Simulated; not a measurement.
# W2Rh6, PBE: a self-consistent calculation at fixed positions

Program: an electronic-structure code (development build), plane waves with its own PAW datasets. The cell is strained, with displaced atoms. It was generated, and needn't be a real material.

## Input

Lengths are in Å, energies in eV and positions fractional. Keys for the starting density, mixing and convergence are left out.

```yaml
crystal:
  lattice:
    - [5.64931, -0.005834, -0.112687]
    - [-2.829707, 4.711535, -0.019994]
    - [-0.089893, -0.070317, 4.31109]
  atoms:
    - { symbol: W, position: [0.304106, 0.612247, 0.264213] }
    - { symbol: W, position: [0.612482, 0.284089, 0.785859] }
    - { symbol: Rh, position: [0.835355, 0.703049, 0.27885] }
    - { symbol: Rh, position: [0.189898, 0.839894, 0.735737] }
    - { symbol: Rh, position: [0.304693, 0.099481, 0.278411] }
    - { symbol: Rh, position: [0.151096, 0.341777, 0.768524] }
    - { symbol: Rh, position: [0.863467, 0.193854, 0.261582] }
    - { symbol: Rh, position: [0.671423, 0.828391, 0.769198] }
kpoints:
  mp_grid: { grid: [4, 4, 4], shift: [0.5, 0.5, 0.0] }
magnetization:
  spin_polarized: false
scf:
  occupations: { method: fermi_dirac }
  lower_state_search: "off"
hamiltonian:
  pseudopotentials: { kind: paw }
  xc: pbe
basis:
  ecutwfc: 420
```

## Result

- Free energy: -59186.3450 eV per cell, -7398.2931 eV per atom (its zero depends on the PAW datasets)
- Energy extrapolated to zero smearing: -59186.2429 eV per cell
- Valence electrons: 130
- k-points at the start of the run: 32
- Spin: not polarised

Electrons near each atom are the smooth valence density's integral over a sphere (radii in Å: W 1.40, Rh 1.40). The spheres may overlap, only waves up to 11 Å⁻¹ are summed, and the values aren't ionic charges.

| Atom | Electrons |
|---|---|
| W 1 | 12.68 |
| W 2 | 12.49 |
| Rh 3 | 16.55 |
| Rh 4 | 16.81 |
| Rh 5 | 16.76 |
| Rh 6 | 16.70 |
| Rh 7 | 16.68 |
| Rh 8 | 16.51 |

Long-wave Fourier components of the smooth valence density, as the integral over the cell of the density times exp(-iG·r), in electrons:

| h k l | d, Å | Re | Im |
|---|---|---|---|
| 1 -1 0 | 4.848 | 2.34 | 2.44 |
| 1 0 0 | 4.835 | 6.67 | -5.77 |
| 0 1 0 | 4.707 | 8.24 | 1.00 |
| 0 0 1 | 4.307 | -2.47 | -0.01 |
| 1 0 -1 | 3.302 | -7.32 | 9.82 |
| 1 -1 -1 | 3.249 | 5.46 | 6.02 |
| 0 1 -1 | 3.230 | 2.14 | -2.89 |
| 1 -1 1 | 3.191 | -6.03 | 1.43 |
| 1 0 1 | 3.136 | 2.83 | -4.70 |
| 0 1 1 | 3.127 | -5.67 | -2.97 |
| 2 -1 0 | 2.823 | -7.10 | 13.4 |
| 1 -2 0 | 2.746 | -8.60 | -19.2 |
| 1 1 0 | 2.739 | -7.71 | -1.75 |
| 2 -2 0 | 2.424 | -32.1 | 2.40 |

This state isn't known to be the ground state.
